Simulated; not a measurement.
# IrMn3N, a composed functional: a self-consistent calculation at fixed positions

Program: an electronic-structure code (development build), plane waves with its own PAW datasets. The cell is strained, with displaced atoms. It was generated, and needn't be a real material.

## Input

Lengths are in Å, energies in eV and positions fractional. Keys for the starting density, mixing and convergence are left out.

```yaml
crystal:
  lattice:
    - [3.861265, -0.035841, 0.039198]
    - [-0.035841, 3.639356, -0.112339]
    - [0.039198, -0.112339, 3.944759]
  atoms:
    - { symbol: Ir, position: [0.986918, 0.030381, 0.998037] }
    - { symbol: Mn, position: [0.98666, 0.468326, 0.508473] }
    - { symbol: Mn, position: [0.519063, 0.999748, 0.470384] }
    - { symbol: Mn, position: [0.489826, 0.486886, 0.988608] }
    - { symbol: "N", position: [0.500183, 0.528778, 0.505361] }
kpoints:
  mp_grid: { grid: [3, 3, 3], shift: [0, 0, 0] }
magnetization:
  spin_polarized: false
scf:
  occupations: { method: fermi_dirac, width: 0.0937 }
hamiltonian:
  pseudopotentials: { kind: paw }
  xc:
    exchange: pbe
    correlation: pbe
    exx: { coeff: 0.23, omega: 0.146 }
basis:
  ecutwfc: 420
```

## Result

The hybrid ran on the mesh above. Its free energy and density were then corrected to a 5×5×5 mesh, by adding the change that a PBE run showed between the two meshes.

- Free energy: -24008.9905 eV per cell, -4801.7981 eV per atom (its zero depends on the PAW datasets)
- Valence electrons: 67
- k-points at the start of the run: 14
- Spin: not polarised

Electrons near each atom are the smooth valence density's integral over a sphere (radii in Å: Ir 1.40, Mn 1.40, N 1.02). The spheres may overlap, only waves up to 11 Å⁻¹ are summed, and the values aren't ionic charges.

| Atom | Electrons |
|---|---|
| Ir 1 | 16.09 |
| Mn 2 | 15.30 |
| Mn 3 | 15.70 |
| Mn 4 | 15.18 |
| N 5 | 5.33 |

Long-wave Fourier components of the smooth valence density, as its integral over the cell times exp(-iG·r), in electrons:

| h k l | d, Å | Re | Im |
|---|---|---|---|
| 0 0 1 | 3.939 | -3.27 | -0.44 |
| 1 0 0 | 3.860 | -3.45 | 2.69 |
| 0 1 0 | 3.634 | -3.38 | -4.79 |
| 1 0 1 | 2.784 | 2.37 | -0.25 |
| 0 1 -1 | 2.753 | 1.87 | 1.88 |
| 1 0 -1 | 2.731 | 1.83 | -3.50 |
| 1 -1 0 | 2.671 | 1.80 | 5.04 |
| 1 1 0 | 2.622 | 2.18 | -1.66 |
| 0 1 1 | 2.596 | 1.88 | -4.03 |
| 1 -1 1 | 2.271 | 29.2 | 1.17 |
| 1 1 -1 | 2.213 | 28.0 | 0.43 |
| 1 -1 -1 | 2.154 | 27.5 | -2.49 |
| 1 1 1 | 2.154 | 27.6 | 4.01 |
| 0 0 2 | 1.969 | 29.0 | 2.94 |

This state isn't known to be the ground state.
